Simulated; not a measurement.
# Bi4I4S4, LDA: a self-consistent calculation at fixed positions

Program: an electronic-structure code (development build), plane waves with its own PAW datasets. The cell is a slab in vacuum. It was generated, and needn't be a real material.

## Input

Lengths are in Å, energies in eV and positions fractional. Keys for the starting density, mixing and convergence are left out.

```yaml
crystal:
  lattice:
    - [8.363643, 0.0, 0.0]
    - [0.156409, -4.124563, 0.0]
    - [0.0, 0.0, 20.367102]
  atoms:
    - { symbol: Bi, position: [0.093749, 0.235406, 0.199187] }
    - { symbol: Bi, position: [0.847279, 0.736209, 0.056972] }
    - { symbol: Bi, position: [0.603117, 0.210415, 0.322482] }
    - { symbol: Bi, position: [0.343698, 0.788516, 0.426663] }
    - { symbol: I, position: [0.488046, 0.245738, 0.043133] }
    - { symbol: I, position: [0.520276, 0.720396, 0.203787] }
    - { symbol: I, position: [0.97649, 0.170759, 0.470245] }
    - { symbol: I, position: [0.013162, 0.67596, 0.288344] }
    - { symbol: S, position: [0.818604, 0.234519, 0.152939] }
    - { symbol: S, position: [0.182704, 0.674764, 0.093813] }
    - { symbol: S, position: [0.306667, 0.178487, 0.376806] }
    - { symbol: S, position: [0.655443, 0.711868, 0.392697] }
kpoints:
  mp_grid: { grid: [2, 5, 1], shift: [0.5, 0.0, 0.0] }
magnetization:
  spin_polarized: false
scf:
  occupations: { method: fermi_dirac }
  lower_state_search: "off"
hamiltonian:
  pseudopotentials: { kind: paw }
  xc: lda
basis:
  ecutwfc: 420
```

## Result

- Free energy: -81240.5673 eV per cell, -6770.0473 eV per atom (its zero depends on the PAW datasets)
- Energy extrapolated to zero smearing: -81240.5080 eV per cell
- Valence electrons: 152
- k-points at the start of the run: 5
- Spin: not polarised

Electrons near each atom are the smooth valence density's integral over a sphere (radii in Å: Bi 1.40, I 1.40, S 1.32). The spheres may overlap, only waves up to 11 Å⁻¹ are summed, and the values aren't ionic charges.

| Atom | Electrons |
|---|---|
| Bi 1 | 12.83 |
| Bi 2 | 12.56 |
| Bi 3 | 12.76 |
| Bi 4 | 13.39 |
| I 5 | 14.98 |
| I 6 | 15.05 |
| I 7 | 15.00 |
| I 8 | 15.17 |
| S 9 | 5.18 |
| S 10 | 5.01 |
| S 11 | 6.07 |
| S 12 | 5.32 |

Long-wave Fourier components of the smooth valence density, as its integral over the cell times exp(-iG·r), in electrons:

| h k l | d, Å | Re | Im |
|---|---|---|---|
| 0 0 1 | 20.367 | -1.31 | -94.7 |
| 0 0 2 | 10.184 | 1.93 | 1.34 |
| 1 0 0 | 8.358 | 0.15 | 1.61 |
| 1 0 1 | 7.732 | -9.51 | 11.2 |
| 1 0 -1 | 7.732 | -10.3 | 9.52 |
| 0 0 3 | 6.789 | 1.39 | -26.6 |
| 1 0 2 | 6.460 | 4.48 | -4.42 |
| 1 0 -2 | 6.460 | -7.14 | 5.28 |
| 1 0 3 | 5.269 | -20.4 | 18.9 |
| 1 0 -3 | 5.269 | -17.3 | 0.02 |
| 0 0 4 | 5.092 | 13.9 | 0.03 |
| 1 0 4 | 4.348 | 31.6 | 3.34 |
| 1 0 -4 | 4.348 | -4.59 | 0.33 |
| 2 0 0 | 4.179 | 39.4 | -1.28 |

This state isn't known to be the ground state.
